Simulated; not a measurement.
# Sr8Sn4S15Se, PBE: a self-consistent calculation at fixed positions

Program: an electronic-structure code (development build), plane waves with its own PAW datasets. The cell is a crystal's, with a point defect. It was generated, and needn't be a real material.

## Input

Lengths are in Å, energies in eV and positions fractional. Keys for the starting density, mixing and convergence are left out.

```yaml
crystal:
  lattice:
    - [-9.759982, -0.059366, -0.033022]
    - [0.005283, -5.121087, 10.811603]
    - [0.042664, 5.016058, 3.55403]
  atoms:
    - { symbol: Sr, position: [0.9996, 0.106089, 0.101421] }
    - { symbol: Sr, position: [0.001666, 0.6047, 0.604278] }
    - { symbol: Sr, position: [0.493587, 0.09921, 0.116588] }
    - { symbol: Sr, position: [0.504578, 0.599186, 0.611267] }
    - { symbol: Sr, position: [0.760116, 0.233449, 0.624521] }
    - { symbol: Sr, position: [0.756323, 0.731875, 0.121737] }
    - { symbol: Sr, position: [0.239151, 0.439062, 0.058336] }
    - { symbol: Sr, position: [0.248344, 0.922054, 0.559234] }
    - { symbol: Sn, position: [0.745632, 0.444736, 0.022387] }
    - { symbol: Sn, position: [0.753743, 0.952177, 0.501974] }
    - { symbol: Sn, position: [0.255232, 0.233128, 0.676397] }
    - { symbol: Sn, position: [0.256029, 0.731822, 0.176298] }
    - { symbol: S, position: [0.935635, 0.045639, 0.60272] }
    - { symbol: S, position: [0.935574, 0.55329, 0.083031] }
    - { symbol: S, position: [0.04589, 0.322921, 0.782109] }
    - { symbol: S, position: [0.059073, 0.825492, 0.26651] }
    - { symbol: S, position: [0.561349, 0.052986, 0.600321] }
    - { symbol: S, position: [0.544052, 0.550796, 0.084972] }
    - { symbol: S, position: [0.451044, 0.321949, 0.778963] }
    - { symbol: S, position: [0.438615, 0.81924, 0.267988] }
    - { symbol: S, position: [0.750835, 0.256096, 0.129155] }
    - { symbol: Se, position: [0.75147, 0.748653, 0.64024] }
    - { symbol: S, position: [0.236779, 0.193674, 0.325872] }
    - { symbol: S, position: [0.244384, 0.697739, 0.820851] }
    - { symbol: S, position: [0.748788, 0.475814, 0.610234] }
    - { symbol: S, position: [0.744115, 0.974817, 0.0957] }
    - { symbol: S, position: [0.249183, 0.049463, 0.902403] }
    - { symbol: S, position: [0.257307, 0.548002, 0.405014] }
kpoints:
  mp_grid: { grid: [2, 2, 3], shift: [0.0, 0.0, 0.5] }
magnetization:
  spin_polarized: false
scf:
  occupations: { method: fermi_dirac }
  lower_state_search: "off"
hamiltonian:
  pseudopotentials: { kind: paw }
  xc: pbe
basis:
  ecutwfc: 420
```

## Result

- Free energy: -71487.3180 eV per cell, -2553.1185 eV per atom (its zero depends on the PAW datasets)
- Energy extrapolated to zero smearing: -71487.3180 eV per cell
- Valence electrons: 242
- k-points at the start of the run: 8
- Spin: not polarised

Electrons near each atom are the smooth valence density's integral over a sphere (radii in Å: Sr 1.40, Sn 1.40, S 1.32, Se 1.40). The spheres may overlap, only waves up to 11 Å⁻¹ are summed, and the values aren't ionic charges.

| Atom | Electrons |
|---|---|
| Sr 1 | 8.06 |
| Sr 2 | 8.06 |
| Sr 3 | 8.06 |
| Sr 4 | 8.09 |
| Sr 5 | 8.05 |
| Sr 6 | 8.06 |
| Sr 7 | 8.04 |
| Sr 8 | 8.04 |
| Sn 9 | 12.53 |
| Sn 10 | 12.57 |
| Sn 11 | 12.54 |
| Sn 12 | 12.72 |
| S 13 | 5.48 |
| S 14 | 5.44 |
| S 15 | 5.34 |
| S 16 | 5.39 |
| S 17 | 5.38 |
| S 18 | 5.36 |
| S 19 | 5.37 |
| S 20 | 5.51 |
| S 21 | 5.48 |
| Se 22 | 15.21 |
| S 23 | 5.44 |
| S 24 | 5.47 |
| S 25 | 5.41 |
| S 26 | 5.39 |
| S 27 | 5.47 |
| S 28 | 5.48 |

Long-wave Fourier components of the smooth valence density, as its integral over the cell times exp(-iG·r), in electrons:

| h k l | d, Å | Re | Im |
|---|---|---|---|
| 0 1 0 | 11.782 | -0.65 | 10.3 |
| 1 0 0 | 9.759 | 0.80 | 10.3 |
| 1 1 0 | 7.521 | -7.01 | -0.45 |
| 1 -1 0 | 7.510 | 8.52 | 0.28 |
| 0 0 1 | 6.054 | -4.37 | 7.43 |
| 0 2 0 | 5.891 | -6.32 | -17.3 |
| 0 1 1 | 5.809 | -3.55 | -20.7 |
| 1 0 -1 | 5.177 | 7.71 | -6.55 |
| 1 0 1 | 5.113 | -7.90 | -5.33 |
| 1 2 0 | 5.047 | -11.0 | 15.6 |
| 0 1 -1 | 5.042 | -36.2 | -6.36 |
| 1 -2 0 | 5.040 | 8.21 | 14.8 |
| 1 -1 -1 | 5.020 | -17.8 | -31.5 |
| 1 1 1 | 4.965 | 15.1 | -31.9 |

This state isn't known to be the ground state.
